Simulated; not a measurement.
# Y4Sn2Zn10, a composed functional: a self-consistent calculation at fixed positions

Program: an electronic-structure code (development build), plane waves with its own PAW datasets. The cell is a known structure type with other elements put in, then strained and with its atoms displaced. It was generated, and needn't be a real material.

## Input

Lengths are in Å, energies in eV and positions fractional. Keys for the starting density, mixing and convergence are left out.

```yaml
crystal:
  lattice:
    - [4.586622, 0.041723, 0.022808]
    - [2.215901, -8.136784, 0.106029]
    - [-0.046472, 0.103921, -9.206466]
  atoms:
    - { symbol: "Y", position: [0.807259, 0.408092, 0.747468] }
    - { symbol: "Y", position: [0.201993, 0.588567, 0.251845] }
    - { symbol: "Y", position: [0.998533, 0.997996, 0.00216] }
    - { symbol: "Y", position: [0.996388, 0.00276, 0.500009] }
    - { symbol: Sn, position: [0.443102, 0.112846, 0.745746] }
    - { symbol: Sn, position: [0.555041, 0.88801, 0.247698] }
    - { symbol: Zn, position: [0.181963, 0.627845, 0.896343] }
    - { symbol: Zn, position: [0.812572, 0.37256, 0.386944] }
    - { symbol: Zn, position: [0.808577, 0.373015, 0.112517] }
    - { symbol: Zn, position: [0.192901, 0.626042, 0.604577] }
    - { symbol: Zn, position: [0.342923, 0.308887, 0.978109] }
    - { symbol: Zn, position: [0.662178, 0.687499, 0.490175] }
    - { symbol: Zn, position: [0.653587, 0.689845, 0.016332] }
    - { symbol: Zn, position: [0.348796, 0.314393, 0.5137] }
    - { symbol: Zn, position: [0.609652, 0.787354, 0.748361] }
    - { symbol: Zn, position: [0.404097, 0.21203, 0.24974] }
kpoints:
  mp_grid: { grid: [4, 3, 2], shift: [0.5, 0.5, 0.0] }
magnetization:
  spin_polarized: false
scf:
  occupations: { method: fermi_dirac }
  lower_state_search: "off"
hamiltonian:
  pseudopotentials: { kind: paw }
  xc:
    exchange: { pbe: { weight: 1.0, kappa: 0.785, mu: 0.1525 } }
    correlation: pbe
basis:
  ecutwfc: 420
```

## Result

- Free energy: -60053.0852 eV per cell, -3753.3178 eV per atom (its zero depends on the PAW datasets)
- Energy extrapolated to zero smearing: -60052.9574 eV per cell
- Valence electrons: 192
- k-points at the start of the run: 12
- Spin: not polarised

Electrons near each atom are the smooth valence density's integral over a sphere (radii in Å: Y 1.40, Sn 1.40, Zn 1.40). The spheres may overlap, only waves up to 11 Å⁻¹ are summed, and the values aren't ionic charges.

| Atom | Electrons |
|---|---|
| Y 1 | 8.79 |
| Y 2 | 8.80 |
| Y 3 | 8.69 |
| Y 4 | 8.70 |
| Sn 5 | 12.37 |
| Sn 6 | 12.36 |
| Zn 7 | 11.28 |
| Zn 8 | 11.29 |
| Zn 9 | 11.28 |
| Zn 10 | 11.28 |
| Zn 11 | 11.31 |
| Zn 12 | 11.34 |
| Zn 13 | 11.33 |
| Zn 14 | 11.35 |
| Zn 15 | 11.23 |
| Zn 16 | 11.23 |

Long-wave Fourier components of the smooth valence density, as its integral over the cell times exp(-iG·r), in electrons:

| h k l | d, Å | Re | Im |
|---|---|---|---|
| 0 0 1 | 9.204 | -0.58 | -0.43 |
| 0 1 0 | 8.155 | -20.9 | -0.27 |
| 0 1 -1 | 6.175 | 12.3 | 0.25 |
| 0 1 1 | 6.035 | -11.1 | 0.80 |
| 0 0 2 | 4.602 | 6.05 | -1.24 |
| 1 0 0 | 4.436 | -23.5 | 1.03 |
| 1 1 0 | 4.393 | -23.5 | 1.10 |
| 0 2 0 | 4.077 | -23.2 | 0.03 |
| 0 1 -2 | 4.048 | -15.8 | 2.58 |
| 1 0 -1 | 4.002 | -7.64 | -0.58 |
| 1 0 1 | 3.991 | 8.35 | 0.06 |
| 1 1 -1 | 3.990 | 6.47 | 1.36 |
| 0 1 2 | 3.969 | -13.0 | 1.08 |
| 1 1 1 | 3.940 | -7.14 | -1.93 |

This state isn't known to be the ground state.
